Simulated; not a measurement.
# Rh6B, a composed functional: a self-consistent calculation at fixed positions

Program: an electronic-structure code (development build), plane waves with its own PAW datasets. The system is an isolated atom, molecule or cluster in a periodic box.

## Input

Lengths are in Å, energies in eV and positions fractional. Keys for the starting density, mixing and convergence are left out.

```yaml
crystal:
  lattice:
    - [13.215143, 0.0, 0.0]
    - [0.0, 13.109363, 0.0]
    - [0.0, 0.0, 13.321764]
  atoms:
    - { symbol: Rh, position: [0.351575309, 0.453746571, 0.532866609], spin: 1 }
    - { symbol: Rh, position: [0.468221684, 0.484521484, 0.348761479], spin: 1 }
    - { symbol: Rh, position: [0.44770776, 0.645587812, 0.494080407], spin: 1 }
    - { symbol: B, position: [0.501257961, 0.499722956, 0.497029994] }
    - { symbol: Rh, position: [0.54761471, 0.354412188, 0.508421], spin: 1 }
    - { symbol: Rh, position: [0.529796846, 0.519584177, 0.651238521], spin: 1 }
    - { symbol: Rh, position: [0.648424691, 0.551650608, 0.46740096], spin: 1 }
kpoints:
  mp_grid: { grid: [1, 1, 1], shift: [0.0, 0.0, 0.0] }
magnetization:
  spin_polarized: true
scf:
  occupations: { method: fermi_dirac }
hamiltonian:
  pseudopotentials: { kind: paw }
  xc: { exchange: r2scan, correlation: pbe }
total_charge: 1
basis:
  ecutwfc: 500
```

## Result

- Free energy: -38623.6145 eV per cell, -5517.6592 eV per atom (its zero depends on the PAW datasets)
- Energy extrapolated to zero smearing: -38623.5767 eV per cell
- Valence electrons: 104
- k-points at the start of the run: 1
- Spin: collinear
- Total spin moment of the cell: about 6.1 μB

Electrons near each atom are the smooth valence density's integral over a sphere (radii in Å: Rh 1.40, B 1.15). The spheres may overlap, only waves up to 11 Å⁻¹ are summed, and the values aren't ionic charges. The spin moments are the program's own, from other spheres that don't overlap.

| Atom | Electrons | Spin moment, μB |
|---|---|---|
| Rh 1 | 15.92 | 0.97 |
| Rh 2 | 16.01 | 0.83 |
| Rh 3 | 16.02 | 0.83 |
| B 4 | 3.51 | -0.10 |
| Rh 5 | 16.02 | 0.80 |
| Rh 6 | 15.94 | 0.94 |
| Rh 7 | 15.94 | 0.93 |

Long-wave Fourier components of the smooth valence density, as its integral over the cell times exp(-iG·r), in electrons:

| h k l | d, Å | Re | Im |
|---|---|---|---|
| 0 0 1 | 13.322 | -87.1 | 0.23 |
| 1 0 0 | 13.215 | -86.1 | -0.64 |
| 0 1 0 | 13.109 | -87.0 | 0.95 |
| 1 0 1 | 9.382 | 70.3 | 0.30 |
| 1 0 -1 | 9.382 | 70.7 | 0.77 |
| 0 1 1 | 9.344 | 71.3 | -0.88 |
| 0 1 -1 | 9.344 | 70.8 | -0.64 |
| 1 1 0 | 9.307 | 70.5 | -0.03 |
| 1 -1 0 | 9.307 | 71.7 | 1.19 |
| 1 1 1 | 7.629 | -55.4 | 0.15 |
| 1 1 -1 | 7.629 | -56.9 | -0.25 |
| 1 -1 1 | 7.629 | -56.8 | -0.88 |
| 1 -1 -1 | 7.629 | -56.3 | -0.96 |
| 0 0 2 | 6.661 | 51.3 | -0.41 |

A later search on this cell and these settings reached a state 1.1 meV per atom lower, so the state above isn't the ground state.
